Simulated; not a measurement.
# Mn2V4O8, PBE +U: a self-consistent calculation at fixed positions

Program: an electronic-structure code (development build), plane waves with its own PAW datasets. The cell matches entry 9014940 of the Crystallography Open Database, at 0.969 times its volume per atom.

## Input

Lengths are in Å, energies in eV and positions fractional. Keys for the starting density, mixing and convergence are left out.

```yaml
crystal:
  lattice:
    - [0.0, 4.2157521, 4.2157521]
    - [4.2157521, 0.0, 4.2157521]
    - [4.2157521, 4.2157521, 0.0]
  atoms:
    - { symbol: Mn, position: [0.0, 0.0, 0.0], spin: 4.5 }
    - { symbol: Mn, position: [0.25, 0.25, 0.25], spin: 4.5 }
    - { symbol: V, position: [0.625, 0.625, 0.625], spin: -2.0 }
    - { symbol: V, position: [0.125, 0.625, 0.625], spin: -2.0 }
    - { symbol: V, position: [0.625, 0.625, 0.125], spin: -2.0 }
    - { symbol: V, position: [0.625, 0.125, 0.625], spin: -2.0 }
    - { symbol: O, position: [0.3883, 0.3883, 0.3883] }
    - { symbol: O, position: [0.4149, 0.8617, 0.8617] }
    - { symbol: O, position: [0.3883, 0.3883, 0.8351] }
    - { symbol: O, position: [0.8617, 0.4149, 0.8617] }
    - { symbol: O, position: [0.8351, 0.3883, 0.3883] }
    - { symbol: O, position: [0.8617, 0.8617, 0.8617] }
    - { symbol: O, position: [0.3883, 0.8351, 0.3883] }
    - { symbol: O, position: [0.8617, 0.8617, 0.4149] }
kpoints:
  mp_grid: { grid: [4, 4, 4], shift: [0.0, 0.0, 0.0] }
magnetization:
  spin_polarized: true
scf:
  occupations: { method: fermi_dirac }
hamiltonian:
  pseudopotentials: { kind: paw }
  xc: pbe
  hubbard:
    projectors: all-electron-ortho-atomic
    sites: [{ species: Mn, l: d, u_eff: 1.5 }, { species: V, l: d, u_eff: 6.9 }]
basis:
  ecutwfc: 420
```

## Result

- Free energy: -23978.4404 eV per cell, -1712.7457 eV per atom (its zero depends on the PAW datasets)
- Energy extrapolated to zero smearing: -23978.4404 eV per cell
- Valence electrons: 130
- k-points at the start of the run: 36 (the crystal's symmetry wasn't imposed)
- Spin: collinear
- Total spin moment of the cell: about 2.0 μB

Electrons near each atom are the smooth valence density's integral over a sphere (radii in Å: Mn 1.40, V 1.40, O 0.95). The spheres may overlap, only waves up to 11 Å⁻¹ are summed, and the values aren't ionic charges. The spin moments are the program's own, from other spheres that don't overlap.

| Atom | Electrons | Spin moment, μB |
|---|---|---|
| Mn 1 | 14.49 | 3.90 |
| Mn 2 | 14.49 | 3.90 |
| V 3 | 12.87 | -1.53 |
| V 4 | 12.86 | -1.53 |
| V 5 | 12.86 | -1.53 |
| V 6 | 12.86 | -1.53 |
| O 7 | 5.84 | 0.05 |
| O 8 | 5.84 | 0.04 |
| O 9 | 5.84 | 0.05 |
| O 10 | 5.84 | 0.05 |
| O 11 | 5.84 | 0.04 |
| O 12 | 5.84 | 0.05 |
| O 13 | 5.84 | 0.05 |
| O 14 | 5.84 | 0.05 |

Long-wave Fourier components of the smooth valence density, as its integral over the cell times exp(-iG·r), in electrons:

| h k l | d, Å | Re | Im |
|---|---|---|---|
| 0 0 1 | 4.868 | -6.07 | 6.07 |
| 0 1 0 | 4.868 | -6.07 | 6.07 |
| 1 0 0 | 4.868 | -6.09 | 6.09 |
| 1 1 1 | 4.868 | -6.12 | -6.12 |
| 0 1 1 | 4.216 | 0.00 | 0.04 |
| 0 1 -1 | 2.981 | 21.6 | 0.00 |
| 1 0 -1 | 2.981 | 21.7 | 0.00 |
| 1 1 2 | 2.981 | 21.7 | 0.00 |
| 1 2 1 | 2.981 | 21.7 | 0.00 |
| 1 -1 0 | 2.981 | 21.7 | 0.00 |
| 2 1 1 | 2.981 | 21.6 | 0.00 |
| 0 1 2 | 2.542 | 18.6 | 18.6 |
| 0 2 1 | 2.542 | 18.6 | 18.6 |
| 1 0 2 | 2.542 | 18.5 | 18.5 |

This state isn't known to be the ground state.
